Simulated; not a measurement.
# F11NaZr2Ag, a composed functional: a self-consistent calculation at fixed positions

Program: an electronic-structure code (development build), plane waves with its own PAW datasets. The cell is disordered. It was generated, and needn't be a real material.

## Input

Lengths are in Å, energies in eV and positions fractional. Keys for the starting density, mixing and convergence are left out.

```yaml
crystal:
  lattice:
    - [6.264829, 0.080836, 0.013077]
    - [-0.147358, 6.135914, -1.186673]
    - [0.394236, -0.062379, 6.139234]
  atoms:
    - { symbol: F, position: [0.330791, 0.286447, 0.372915] }
    - { symbol: F, position: [0.672628, 0.797724, 0.093299] }
    - { symbol: F, position: [0.237269, 0.129859, 0.971304] }
    - { symbol: F, position: [0.826221, 0.971868, 0.320708] }
    - { symbol: Na, position: [0.084852, 0.733712, 0.996805] }
    - { symbol: F, position: [0.745483, 0.565391, 0.793618] }
    - { symbol: F, position: [0.641355, 0.085149, 0.608092] }
    - { symbol: F, position: [0.391854, 0.538009, 0.582584] }
    - { symbol: Zr, position: [0.230046, 0.929224, 0.529948] }
    - { symbol: Zr, position: [0.912457, 0.4097, 0.37821] }
    - { symbol: F, position: [0.181315, 0.36535, 0.705438] }
    - { symbol: F, position: [0.581345, 0.080477, 0.140601] }
    - { symbol: F, position: [0.978824, 0.278359, 0.923727] }
    - { symbol: F, position: [0.625005, 0.749323, 0.548146] }
    - { symbol: Ag, position: [0.49309, 0.441151, 0.064551] }
kpoints:
  mp_grid: { grid: [3, 3, 3], shift: [0.0, 0.5, 0.5] }
magnetization:
  spin_polarized: false
scf:
  occupations: { method: cold, width: 0.0651 }
  lower_state_search: "off"
hamiltonian:
  pseudopotentials: { kind: paw }
  xc: { exchange: rpbe, correlation: pbe }
basis:
  ecutwfc: 420
```

## Result

- Free energy: -26363.6438 eV per cell, -1757.5763 eV per atom (its zero depends on the PAW datasets)
- Energy extrapolated to zero smearing: -26363.6415 eV per cell
- Valence electrons: 129
- k-points at the start of the run: 14
- Spin: not polarised

Electrons near each atom are the smooth valence density's integral over a sphere (radii in Å: F 0.96, Na 1.40, Zr 1.40, Ag 1.40). The spheres may overlap, only waves up to 11 Å⁻¹ are summed, and the values aren't ionic charges.

| Atom | Electrons |
|---|---|
| F 1 | 6.60 |
| F 2 | 6.52 |
| F 3 | 6.59 |
| F 4 | 6.55 |
| Na 5 | 8.16 |
| F 6 | 6.58 |
| F 7 | 6.53 |
| F 8 | 6.52 |
| Zr 9 | 9.32 |
| Zr 10 | 9.29 |
| F 11 | 6.57 |
| F 12 | 6.51 |
| F 13 | 6.55 |
| F 14 | 6.51 |
| Ag 15 | 17.69 |

Long-wave Fourier components of the smooth valence density, as its integral over the cell times exp(-iG·r), in electrons:

| h k l | d, Å | Re | Im |
|---|---|---|---|
| 1 0 0 | 6.252 | -14.3 | 0.71 |
| 0 1 0 | 6.124 | -11.1 | -10.3 |
| 0 0 1 | 6.014 | 5.07 | -4.21 |
| 0 1 -1 | 4.799 | -5.92 | 2.89 |
| 1 0 1 | 4.482 | 6.36 | 7.65 |
| 1 1 0 | 4.379 | -6.92 | 3.30 |
| 1 -1 0 | 4.370 | 18.2 | 3.03 |
| 1 0 -1 | 4.200 | -9.50 | -4.46 |
| 0 1 1 | 3.916 | -10.9 | -11.1 |
| 1 -1 1 | 3.903 | 8.40 | -14.2 |
| 1 1 -1 | 3.717 | -8.17 | 7.34 |
| 1 1 1 | 3.386 | 19.1 | 0.97 |
| 1 -1 -1 | 3.255 | 10.4 | -9.78 |
| 2 0 0 | 3.126 | -2.50 | -10.5 |

This state isn't known to be the ground state.
